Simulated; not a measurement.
# Si, HSE06: a self-consistent calculation at fixed positions

Program: an electronic-structure code (development build), plane waves with its own PAW datasets. The system is an isolated atom, molecule or cluster in a periodic box.

## Input

Lengths are in Å, energies in eV and positions fractional. Keys for the starting density, mixing and convergence are left out.

```yaml
crystal:
  lattice:
    - [9.357305, 0.0, 0.0]
    - [0.0, 9.357305, 0.0]
    - [0.0, 0.0, 9.357305]
  atoms:
    - { symbol: Si, position: [0.5, 0.5, 0.5], spin: 3.0 }
kpoints:
  mp_grid: { grid: [1, 1, 1], shift: [0, 0, 0] }
magnetization:
  spin_polarized: true
scf:
  occupations: { method: gaussian, width: 0.0148 }
hamiltonian:
  pseudopotentials: { kind: paw }
  xc: hse06
basis:
  ecutwfc: 420
total_charge: -1
```

## Result

- Free energy: -634.7690 eV per cell, -634.7690 eV per atom (its zero depends on the PAW datasets)
- Valence electrons: 5
- k-points at the start of the run: 1
- Spin: collinear
- Total spin moment of the cell: about 3.0 μB

Electrons near each atom are the smooth valence density's integral over a sphere (radii in Å: Si 1.40). The spheres may overlap, only waves up to 11 Å⁻¹ are summed, and the values aren't ionic charges. The spin moments are the program's own, from other spheres that don't overlap.

| Atom | Electrons | Spin moment, μB |
|---|---|---|
| Si 1 | 2.72 | 2.97 |

Long-wave Fourier components of the smooth valence density, as its integral over the cell times exp(-iG·r), in electrons:

| h k l | d, Å | Re | Im |
|---|---|---|---|
| 0 0 1 | 9.357 | -4.10 | 0.00 |
| 0 1 0 | 9.357 | -4.10 | 0.00 |
| 1 0 0 | 9.357 | -4.10 | 0.00 |
| 0 1 1 | 6.617 | 3.40 | 0.00 |
| 0 1 -1 | 6.617 | 3.40 | 0.00 |
| 1 0 1 | 6.617 | 3.40 | 0.00 |
| 1 0 -1 | 6.617 | 3.40 | 0.00 |
| 1 1 0 | 6.617 | 3.40 | 0.00 |
| 1 -1 0 | 6.617 | 3.40 | 0.00 |
| 1 1 1 | 5.402 | -2.85 | 0.00 |
| 1 1 -1 | 5.402 | -2.85 | 0.00 |
| 1 -1 1 | 5.402 | -2.85 | 0.00 |
| 1 -1 -1 | 5.402 | -2.85 | 0.00 |
| 0 0 2 | 4.679 | 2.38 | 0.00 |

This state isn't known to be the ground state.
